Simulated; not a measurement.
# Ti4O6, PBE: a self-consistent calculation at fixed positions

Program: an electronic-structure code (development build), plane waves with its own PAW datasets. The cell is strained, with displaced atoms. It was generated, and needn't be a real material.

## Input

Lengths are in Å, energies in eV and positions fractional. Keys for the starting density, mixing and convergence are left out.

```yaml
crystal:
  lattice:
    - [5.14852863, 0.1725804, -0.05550915]
    - [2.96134981, 4.66080483, 0.16741076]
    - [2.82451593, 1.8942779, 4.30306648]
  atoms:
    - { symbol: Ti, position: [0.10692682, 0.08147703, 0.1140685] }
    - { symbol: Ti, position: [0.40045764, 0.39431041, 0.41586891] }
    - { symbol: Ti, position: [0.91319571, 0.88889904, 0.90102476] }
    - { symbol: Ti, position: [0.60649847, 0.59243881, 0.61735104] }
    - { symbol: O, position: [0.70620265, 0.7792085, 0.26673368] }
    - { symbol: O, position: [0.22902215, 0.70748652, 0.81426614] }
    - { symbol: O, position: [0.80296146, 0.25367327, 0.7009996] }
    - { symbol: O, position: [0.30413736, 0.1934272, 0.74461533] }
    - { symbol: O, position: [0.74360812, 0.31547741, 0.20620826] }
    - { symbol: O, position: [0.2108192, 0.73593997, 0.30909138] }
kpoints:
  mp_grid: { grid: [5, 4, 4], shift: [0.0, 0.5, 0.0] }
magnetization:
  spin_polarized: false
scf:
  occupations: { method: fermi_dirac, width: 0.1252 }
  lower_state_search: "off"
hamiltonian:
  pseudopotentials: { kind: paw }
  xc: pbe
basis:
  ecutwfc: 420
```

## Result

- Free energy: -13377.6065 eV per cell, -1337.7606 eV per atom (its zero depends on the PAW datasets)
- Energy extrapolated to zero smearing: -13377.5211 eV per cell
- Valence electrons: 84
- k-points at the start of the run: 40
- Spin: not polarised

Electrons near each atom are the smooth valence density's integral over a sphere (radii in Å: Ti 1.40, O 0.95). The spheres may overlap, only waves up to 11 Å⁻¹ are summed, and the values aren't ionic charges.

| Atom | Electrons |
|---|---|
| Ti 1 | 15.41 |
| Ti 2 | 16.90 |
| Ti 3 | 16.40 |
| Ti 4 | 15.92 |
| O 5 | 6.32 |
| O 6 | 6.76 |
| O 7 | 6.59 |
| O 8 | 6.47 |
| O 9 | 6.35 |
| O 10 | 6.76 |

Long-wave Fourier components of the smooth valence density, as its integral over the cell times exp(-iG·r), in electrons:

| h k l | d, Å | Re | Im |
|---|---|---|---|
| 1 1 1 | 4.498 | 0.25 | -0.37 |
| 0 0 1 | 4.250 | -1.10 | 0.73 |
| 0 1 0 | 4.134 | -1.14 | 1.19 |
| 1 0 0 | 4.089 | 0.68 | -0.53 |
| 0 1 1 | 3.903 | 19.9 | 1.79 |
| 1 1 0 | 3.672 | 19.6 | -0.21 |
| 1 0 1 | 3.465 | 18.6 | -0.75 |
| 1 2 1 | 2.746 | -29.4 | -0.23 |
| 1 1 2 | 2.718 | -29.8 | 4.23 |
| 1 0 -1 | 2.608 | 18.0 | -0.33 |
| 2 1 1 | 2.558 | -28.4 | 3.06 |
| 0 1 -1 | 2.484 | 16.4 | 2.16 |
| 1 -1 0 | 2.481 | 16.7 | -4.15 |
| 1 2 2 | 2.423 | 0.96 | -1.93 |

This state isn't known to be the ground state.
